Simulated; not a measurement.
# TiS2Li, PBE: a self-consistent calculation at fixed positions

Program: an electronic-structure code (development build), plane waves with its own PAW datasets. The cell matches entry 1529788 of the Crystallography Open Database, at 1.043 times its volume per atom.

## Input

Lengths are in Å, energies in eV and positions fractional. Keys for the starting density, mixing and convergence are left out.

```yaml
crystal:
  lattice:
    - [1.753992, 3.038001, 0.0]
    - [-1.753992, 3.038001, 0.0]
    - [0.0, 0.0, 6.275529]
  atoms:
    - { symbol: Ti, position: [0.0, 0.0, 0.0] }
    - { symbol: S, position: [0.33333, 0.33334, 0.238] }
    - { symbol: S, position: [0.66667, 0.66666, 0.762] }
    - { symbol: Li, position: [0.0, 0.0, 0.5] }
kpoints:
  mp_grid: { grid: [6, 6, 3], shift: [0.0, 0.0, 0.5] }
magnetization:
  spin_polarized: false
scf:
  occupations: { method: fermi_dirac }
  lower_state_search: "off"
hamiltonian:
  pseudopotentials: { kind: paw }
  xc: pbe
basis:
  ecutwfc: 420
```

## Result

- Free energy: -4514.2572 eV per cell, -1128.5643 eV per atom (its zero depends on the PAW datasets)
- Energy extrapolated to zero smearing: -4514.2149 eV per cell
- Valence electrons: 27
- k-points at the start of the run: 17
- Spin: not polarised

Electrons near each atom are the smooth valence density's integral over a sphere (radii in Å: Ti 1.40, S 1.32, Li 1.40). The spheres may overlap, only waves up to 11 Å⁻¹ are summed, and the values aren't ionic charges.

| Atom | Electrons |
|---|---|
| Ti 1 | 10.88 |
| S 2 | 5.41 |
| S 3 | 5.41 |
| Li 4 | 2.74 |

Long-wave Fourier components of the smooth valence density, as its integral over the cell times exp(-iG·r), in electrons:

| h k l | d, Å | Re | Im |
|---|---|---|---|
| 0 0 1 | 6.276 | 8.62 | 0.00 |
| 0 0 2 | 3.138 | 3.64 | 0.00 |
| 0 1 0 | 3.038 | 6.47 | 0.00 |
| 1 1 0 | 3.038 | 6.47 | 0.00 |
| 1 0 0 | 3.038 | 6.47 | 0.00 |
| 0 1 1 | 2.734 | 0.96 | 0.00 |
| 0 1 -1 | 2.734 | 8.61 | 0.00 |
| 1 1 1 | 2.734 | 8.61 | 0.00 |
| 1 1 -1 | 2.734 | 0.96 | 0.00 |
| 1 0 1 | 2.734 | 0.96 | 0.00 |
| 1 0 -1 | 2.734 | 8.61 | 0.00 |
| 0 1 2 | 2.183 | 7.69 | 0.00 |
| 0 1 -2 | 2.183 | 8.35 | 0.00 |
| 1 1 2 | 2.183 | 8.35 | 0.00 |

This state isn't known to be the ground state.
